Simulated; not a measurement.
# Sn2Lu2Pd4, a composed functional: a self-consistent calculation at fixed positions

Program: an electronic-structure code (development build), plane waves with its own PAW datasets. The cell is strained, with displaced atoms. It was generated, and needn't be a real material.

## Input

Lengths are in Å, energies in eV and positions fractional. Keys for the starting density, mixing and convergence are left out.

```yaml
crystal:
  lattice:
    - [-6.785033, 3.409975, 3.406587]
    - [3.328792, -0.030026, 3.309164]
    - [3.343341, 3.356198, -0.044575]
  atoms:
    - { symbol: Sn, position: [0.235997, 0.718991, 0.744781] }
    - { symbol: Sn, position: [0.763899, 0.241432, 0.245304] }
    - { symbol: Lu, position: [0.006025, 0.002575, 0.004612] }
    - { symbol: Lu, position: [0.497339, 0.483355, 0.494056] }
    - { symbol: Pd, position: [0.126479, 0.379564, 0.36175] }
    - { symbol: Pd, position: [0.62179, 0.877929, 0.868521] }
    - { symbol: Pd, position: [0.381875, 0.163785, 0.133349] }
    - { symbol: Pd, position: [0.873865, 0.59362, 0.616264] }
kpoints:
  mp_grid: { grid: [3, 5, 5], shift: [0.0, 0.0, 0.0] }
magnetization:
  spin_polarized: false
scf:
  occupations: { method: fermi_dirac }
  lower_state_search: "off"
hamiltonian:
  pseudopotentials: { kind: paw }
  xc: { exchange: { rpbe: 0.55, b88: 0.45 }, correlation: lda }
basis:
  ecutwfc: 420
```

## Result

- Free energy: -70017.8460 eV per cell, -8752.2307 eV per atom (its zero depends on the PAW datasets)
- Energy extrapolated to zero smearing: -70017.7844 eV per cell
- Valence electrons: 150
- k-points at the start of the run: 38
- Spin: not polarised

Electrons near each atom are the smooth valence density's integral over a sphere (radii in Å: Sn 1.40, Lu 1.40, Pd 1.40). The spheres may overlap, only waves up to 11 Å⁻¹ are summed, and the values aren't ionic charges.

| Atom | Electrons |
|---|---|
| Sn 1 | 12.37 |
| Sn 2 | 12.34 |
| Lu 3 | 22.97 |
| Lu 4 | 22.97 |
| Pd 5 | 17.44 |
| Pd 6 | 17.35 |
| Pd 7 | 17.41 |
| Pd 8 | 17.42 |

Long-wave Fourier components of the smooth valence density, as its integral over the cell times exp(-iG·r), in electrons:

| h k l | d, Å | Re | Im |
|---|---|---|---|
| 1 0 0 | 7.837 | 1.28 | -1.01 |
| 0 0 1 | 4.068 | -0.64 | -2.80 |
| 0 1 0 | 4.026 | -5.87 | -6.73 |
| 1 -1 -1 | 4.017 | 4.15 | 8.26 |
| 2 0 0 | 3.918 | 20.9 | -0.89 |
| 1 0 -1 | 3.900 | 20.4 | -0.01 |
| 1 -1 0 | 3.877 | 18.7 | 0.82 |
| 0 1 1 | 3.832 | 17.6 | -0.14 |
| 1 0 1 | 3.377 | 3.56 | -0.97 |
| 2 -1 -1 | 3.364 | 3.82 | -4.27 |
| 1 1 0 | 3.344 | 3.85 | 4.92 |
| 2 0 -1 | 3.107 | -2.17 | -1.63 |
| 2 -1 0 | 3.102 | -4.26 | -2.83 |
| 1 1 1 | 3.059 | 2.73 | 0.18 |

This state isn't known to be the ground state.
